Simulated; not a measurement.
# RhLiO2, PBE: a self-consistent calculation at fixed positions

Program: an electronic-structure code (development build), plane waves with its own PAW datasets. The cell is strained, with displaced atoms. It was generated, and needn't be a real material.

## Input

Lengths are in Å, energies in eV and positions fractional. Keys for the starting density, mixing and convergence are left out.

```yaml
crystal:
  lattice:
    - [3.062235, 0.004698, 0.051852]
    - [-1.527049, 2.67759, -0.047917]
    - [-1.44792, 0.850885, 4.789812]
  atoms:
    - { symbol: Rh, position: [0.063472, 0.123021, 0.984317] }
    - { symbol: Li, position: [0.604514, 0.531505, 0.476872] }
    - { symbol: O, position: [0.241652, 0.702291, 0.707407] }
    - { symbol: O, position: [0.778815, 0.232469, 0.26233] }
kpoints:
  mp_grid: { grid: [7, 7, 4], shift: [0.0, 0.5, 0.0] }
magnetization:
  spin_polarized: false
scf:
  occupations: { method: fermi_dirac }
  lower_state_search: "off"
hamiltonian:
  pseudopotentials: { kind: paw }
  xc: pbe
basis:
  ecutwfc: 420
```

## Result

- Free energy: -7740.8626 eV per cell, -1935.2156 eV per atom (its zero depends on the PAW datasets)
- Energy extrapolated to zero smearing: -7740.8526 eV per cell
- Valence electrons: 32
- k-points at the start of the run: 99
- Spin: not polarised

Electrons near each atom are the smooth valence density's integral over a sphere (radii in Å: Rh 1.40, Li 1.40, O 0.95). The spheres may overlap, only waves up to 11 Å⁻¹ are summed, and the values aren't ionic charges.

| Atom | Electrons |
|---|---|
| Rh 1 | 16.34 |
| Li 2 | 3.78 |
| O 3 | 5.62 |
| O 4 | 5.59 |

Long-wave Fourier components of the smooth valence density, as the integral over the cell of the density times exp(-iG·r), in electrons:

| h k l | d, Å | Re | Im |
|---|---|---|---|
| 0 0 1 | 4.821 | 9.61 | 0.84 |
| 0 1 0 | 2.643 | 4.23 | -6.32 |
| 1 0 0 | 2.628 | 8.20 | -2.60 |
| 1 -1 -1 | 2.593 | 8.59 | 3.06 |
| 1 -1 0 | 2.522 | 2.43 | 4.64 |
| 0 1 1 | 2.499 | 1.52 | -7.88 |
| 1 0 -1 | 2.481 | 1.44 | -4.31 |
| 0 0 2 | 2.410 | 3.27 | 0.85 |
| 0 1 -1 | 2.170 | 12.9 | -5.59 |
| 1 0 1 | 2.166 | 14.8 | -2.80 |
| 1 -1 -2 | 2.102 | 13.6 | -2.42 |
| 1 -1 1 | 1.993 | 5.74 | 3.34 |
| 0 1 2 | 1.950 | 6.19 | -2.68 |
| 1 0 -2 | 1.938 | 5.84 | -2.79 |

This state isn't known to be the ground state.
